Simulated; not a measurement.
# O6Cr2, revPBE with spin-orbit coupling: a self-consistent calculation at fixed positions

Program: an electronic-structure code (development build), plane waves with its own PAW datasets. The cell is strained, with displaced atoms. It was generated, and needn't be a real material.

## Input

Lengths are in Å, energies in eV and positions fractional. Keys for the starting density, mixing and convergence are left out.

```yaml
crystal:
  lattice:
    - [2.41659198, 4.36118788, 0.00053165]
    - [2.44659085, -4.37797701, 0.01652068]
    - [-0.02044926, 0.01073098, -5.84289826]
  atoms:
    - { symbol: O, position: [0.14100214, 0.44933188, 0.7550505] }
    - { symbol: O, position: [0.46041985, 0.14702306, 0.25779916] }
    - { symbol: Cr, position: [0.90682773, 0.10781342, 0.7589544], spin: 3, spin_axis: [-0.0035, 0.00184, -0.99999] }
    - { symbol: Cr, position: [0.11193149, 0.9226221, 0.24544935], spin: 3, spin_axis: [-0.0035, 0.00184, -0.99999] }
    - { symbol: O, position: [0.89178888, 0.89547283, 0.99337696] }
    - { symbol: O, position: [0.89304492, 0.8818986, 0.50084048] }
    - { symbol: O, position: [0.65608903, 0.19310124, 0.74948302] }
    - { symbol: O, position: [0.21046156, 0.66197038, 0.26414391] }
kpoints:
  mp_grid: { grid: [4, 4, 3], shift: [0.5, 0.0, 0.0] }
magnetization:
  noncollinear: true
  spin_orbit: true
scf:
  occupations: { method: fermi_dirac, width: 0.0993 }
hamiltonian:
  pseudopotentials: { kind: paw_fr }
  xc: revpbe
basis:
  ecutwfc: 420
```

## Result

- Free energy: -10170.1691 eV per cell, -1271.2711 eV per atom (its zero depends on the PAW datasets)
- Energy extrapolated to zero smearing: -10170.1687 eV per cell
- Valence electrons: 64
- k-points at the start of the run: 48
- Spin: spinor wavefunctions, with every site's spin moment under 0.01 μB

Electrons near each atom are the smooth valence density's integral over a sphere (radii in Å: O 0.95, Cr 1.40). The spheres may overlap, only waves up to 11 Å⁻¹ are summed, and the values aren't ionic charges.

| Atom | Electrons |
|---|---|
| O 1 | 5.85 |
| O 2 | 5.81 |
| Cr 3 | 17.25 |
| Cr 4 | 16.57 |
| O 5 | 5.76 |
| O 6 | 5.66 |
| O 7 | 5.78 |
| O 8 | 5.61 |

Long-wave Fourier components of the smooth valence density, as its integral over the cell times exp(-iG·r), in electrons:

| h k l | d, Å | Re | Im |
|---|---|---|---|
| 0 0 1 | 5.843 | 0.38 | 0.27 |
| 1 -1 0 | 4.370 | 3.94 | 0.46 |
| 0 1 0 | 4.262 | 23.4 | -1.17 |
| 1 0 0 | 4.237 | 22.1 | -0.48 |
| 1 -1 1 | 3.505 | -24.4 | 0.56 |
| 1 -1 -1 | 3.493 | 25.8 | 1.40 |
| 0 1 -1 | 3.456 | -16.1 | 3.33 |
| 1 0 -1 | 3.437 | 18.9 | -4.18 |
| 0 1 1 | 3.430 | 17.8 | -4.82 |
| 1 0 1 | 3.423 | -17.2 | 5.15 |
| 0 0 2 | 2.921 | -26.4 | 2.29 |
| 1 -2 0 | 2.507 | 6.40 | -14.0 |
| 2 -1 0 | 2.491 | 6.64 | 13.0 |
| 1 -1 2 | 2.433 | 10.9 | -1.07 |

This state isn't known to be the ground state.
